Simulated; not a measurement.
# I6F2Cu2, PBE +U: a self-consistent calculation at fixed positions

Program: an electronic-structure code (development build), plane waves with its own PAW datasets. The cell is a known structure type with other elements put in, at an estimated volume, with no exact symmetry. It was generated, and needn't be a real material.

## Input

Lengths are in Å, energies in eV and positions fractional. Keys for the starting density, mixing and convergence are left out.

```yaml
crystal:
  lattice:
    - [7.260885, 0.0, 0.0]
    - [6.94451, 14.194338, 0.0]
    - [-3.519231, 1.67707, 6.040124]
  atoms:
    - { symbol: I, position: [0.3546, 0.1124, 0.9717] }
    - { symbol: I, position: [0.3546, 0.6124, 0.9717] }
    - { symbol: F, position: [0.2087, 0.4684, 0.852] }
    - { symbol: F, position: [0.2087, 0.9684, 0.852] }
    - { symbol: I, position: [0.0112, 0.3818, 0.5628] }
    - { symbol: I, position: [0.0112, 0.8818, 0.5628] }
    - { symbol: I, position: [0.2734, 0.38395, 0.2073] }
    - { symbol: I, position: [0.2734, 0.88395, 0.2073] }
    - { symbol: Cu, position: [0.2214, 0.2145, 0.3612], spin: 1.0 }
    - { symbol: Cu, position: [0.2214, 0.7145, 0.3612], spin: 1.0 }
kpoints:
  mp_grid: { grid: [4, 2, 3], shift: [0.5, 0.0, 0.0] }
magnetization:
  spin_polarized: true
scf:
  occupations: { method: gaussian, width: 0.085 }
hamiltonian:
  pseudopotentials: { kind: paw }
  xc: pbe
  hubbard:
    sites: [{ species: Cu, l: d, u_eff: 2.29 }]
    projectors: all-electron-ortho-atomic
basis:
  ecutwfc: 420
```

## Result

- Free energy: -59933.8757 eV per cell, -5993.3876 eV per atom (its zero depends on the PAW datasets)
- Energy extrapolated to zero smearing: -59933.8500 eV per cell
- Valence electrons: 154
- k-points at the start of the run: 12
- Spin: collinear
- Total spin moment of the cell: about 3.1 μB

Electrons near each atom are the smooth valence density's integral over a sphere (radii in Å: I 1.40, F 0.96, Cu 1.40). The spheres may overlap, only waves up to 11 Å⁻¹ are summed, and the values aren't ionic charges. The spin moments are the program's own, from other spheres that don't overlap.

| Atom | Electrons | Spin moment, μB |
|---|---|---|
| I 1 | 14.88 | 0.42 |
| I 2 | 14.88 | 0.42 |
| F 3 | 6.49 | 0.28 |
| F 4 | 6.49 | 0.28 |
| I 5 | 14.86 | 0.22 |
| I 6 | 14.86 | 0.22 |
| I 7 | 14.85 | 0.11 |
| I 8 | 14.85 | 0.11 |
| Cu 9 | 17.79 | 0.01 |
| Cu 10 | 17.79 | 0.01 |

Long-wave Fourier components of the smooth valence density, as its integral over the cell times exp(-iG·r), in electrons:

| h k l | d, Å | Re | Im |
|---|---|---|---|
| 0 2 0 | 6.838 | -8.87 | 20.2 |
| 0 0 1 | 6.040 | -4.80 | -27.8 |
| 1 0 -1 | 5.982 | -8.66 | -24.3 |
| 1 2 0 | 5.981 | -5.19 | 53.1 |
| 1 0 0 | 5.480 | 16.3 | -98.9 |
| 1 2 -1 | 5.304 | -13.3 | -30.9 |
| 0 2 1 | 5.282 | 35.8 | -1.41 |
| 0 2 -1 | 4.024 | 23.9 | -58.7 |
| 1 -2 -1 | 3.981 | -43.2 | -40.6 |
| 1 4 0 | 3.911 | 31.9 | 29.8 |
| 1 2 1 | 3.647 | 9.19 | -37.8 |
| 2 2 -1 | 3.628 | 1.52 | -29.4 |
| 1 0 -2 | 3.594 | -30.2 | 21.3 |
| 1 -2 0 | 3.505 | -0.21 | -19.7 |

This state isn't known to be the ground state.
